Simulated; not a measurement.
# O2LiCr, r2SCANh: a self-consistent calculation at fixed positions

Program: an electronic-structure code (development build), plane waves with its own PAW datasets. The cell matches entry 1532839 of the Crystallography Open Database, at 1.019 times its volume per atom.

## Input

Lengths are in Å, energies in eV and positions fractional. Keys for the starting density, mixing and convergence are left out.

```yaml
crystal:
  lattice:
    - [2.919053, 0.0, 0.0]
    - [-1.459527, 2.527975, 0.0]
    - [0.0, -1.685313, 4.840306]
  atoms:
    - { symbol: O, position: [0.2416, 0.4832, 0.7248] }
    - { symbol: O, position: [0.7584, 0.5168, 0.2752] }
    - { symbol: Li, position: [0.0, 0.0, 0.0] }
    - { symbol: Cr, position: [0.5, 0.0, 0.5] }
kpoints:
  mp_grid: { grid: [5, 5, 2], shift: [0, 0, 0] }
magnetization:
  spin_polarized: false
scf:
  occupations: { method: fermi_dirac }
hamiltonian:
  pseudopotentials: { kind: paw }
  xc: r2scanh
basis:
  ecutwfc: 500
```

## Result

The hybrid ran on the mesh above. Its free energy and density were then corrected to a 7×7×4 mesh, by adding the change that an r2SCAN run showed between the two meshes.

- Free energy: -4725.7519 eV per cell, -1181.4380 eV per atom (its zero depends on the PAW datasets)
- Valence electrons: 29
- k-points at the start of the run: 18
- Spin: not polarised

Electrons near each atom are the smooth valence density's integral over a sphere (radii in Å: O 0.95, Li 1.40, Cr 1.40). The spheres may overlap, only waves up to 11 Å⁻¹ are summed, and the values aren't ionic charges.

| Atom | Electrons |
|---|---|
| O 1 | 5.77 |
| O 2 | 5.77 |
| Li 3 | 3.21 |
| Cr 4 | 14.08 |

Long-wave Fourier components of the smooth valence density, as its integral over the cell times exp(-iG·r), in electrons:

| h k l | d, Å | Re | Im |
|---|---|---|---|
| 0 0 1 | 4.840 | -11.0 | 0.00 |
| 1 0 0 | 2.490 | -5.99 | 0.00 |
| 1 -1 0 | 2.490 | -5.99 | 0.00 |
| 0 1 -1 | 2.490 | -5.99 | 0.00 |
| 0 0 2 | 2.420 | 2.34 | 0.00 |
| 1 -1 1 | 2.387 | 2.00 | 0.00 |
| 0 1 0 | 2.387 | 2.00 | 0.00 |
| 1 0 -1 | 2.387 | 2.00 | 0.00 |
| 1 0 1 | 2.075 | 14.6 | 0.00 |
| 0 1 -2 | 2.075 | 14.6 | 0.00 |
| 1 -1 -1 | 2.075 | 14.6 | 0.00 |
| 1 0 -2 | 1.907 | -3.38 | 0.00 |
| 0 1 1 | 1.907 | -3.38 | 0.00 |
| 1 -1 2 | 1.907 | -3.38 | 0.00 |

This state isn't known to be the ground state.
